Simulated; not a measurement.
# AlSiSmZn2, a composed functional: a self-consistent calculation at fixed positions

Program: an electronic-structure code (development build), plane waves with its own PAW datasets. The cell is a crystal's, with a point defect. It was generated, and needn't be a real material.

## Input

Lengths are in Å, energies in eV and positions fractional. Keys for the starting density, mixing and convergence are left out.

```yaml
crystal:
  lattice:
    - [0.000161, 3.997528, -0.004144]
    - [4.007355, 0.000161, 0.008765]
    - [1.99252, 2.004158, -5.081004]
  atoms:
    - { symbol: Al, position: [0.33687, 0.334209, 0.251229] }
    - { symbol: Si, position: [0.606031, 0.605848, 0.749717] }
    - { symbol: Sm, position: [0.000729, 0.054986, 0.006898] }
    - { symbol: Zn, position: [0.78111, 0.234284, 0.457766] }
    - { symbol: Zn, position: [0.163038, 0.726388, 0.568434] }
kpoints:
  mp_grid: { grid: [5, 5, 4], shift: [0.5, 0.5, 0.5] }
magnetization:
  spin_polarized: false
scf:
  occupations: { method: fermi_dirac }
  lower_state_search: "off"
hamiltonian:
  pseudopotentials: { kind: paw }
  xc:
    exchange: { pbe: { weight: 1.0, kappa: 0.588, mu: 0.1208 } }
    correlation: lyp
basis:
  ecutwfc: 420
```

## Result

- Free energy: -15802.3276 eV per cell, -3160.4655 eV per atom (its zero depends on the PAW datasets)
- Energy extrapolated to zero smearing: -15801.9509 eV per cell
- Valence electrons: 47
- k-points at the start of the run: 50
- Spin: not polarised

Electrons near each atom are the smooth valence density's integral over a sphere (radii in Å: Al 1.40, Si 1.40, Sm 1.40, Zn 1.40). The spheres may overlap, only waves up to 11 Å⁻¹ are summed, and the values aren't ionic charges.

| Atom | Electrons |
|---|---|
| Al 1 | 2.69 |
| Si 2 | 3.81 |
| Sm 3 | 13.87 |
| Zn 4 | 11.85 |
| Zn 5 | 11.92 |

Long-wave Fourier components of the smooth valence density, as its integral over the cell times exp(-iG·r), in electrons:

| h k l | d, Å | Re | Im |
|---|---|---|---|
| 0 0 1 | 5.083 | -6.99 | 1.89 |
| 0 1 0 | 3.734 | 7.38 | -3.52 |
| 1 0 1 | 3.723 | 7.94 | -1.42 |
| 0 1 1 | 3.723 | 1.62 | -5.15 |
| 1 0 0 | 3.718 | 15.2 | 1.30 |
| 1 1 1 | 2.830 | -7.25 | -6.20 |
| 1 -1 0 | 2.830 | -6.37 | 1.91 |
| 0 1 -1 | 2.593 | 13.2 | -0.63 |
| 1 0 2 | 2.588 | 3.02 | -0.97 |
| 1 0 -1 | 2.582 | -1.90 | -1.87 |
| 0 1 2 | 2.582 | 16.9 | -3.67 |
| 0 0 2 | 2.542 | 17.8 | -2.48 |
| 1 -1 1 | 2.478 | 21.6 | 1.99 |
| 1 1 0 | 2.474 | 19.7 | 1.25 |

This state isn't known to be the ground state.
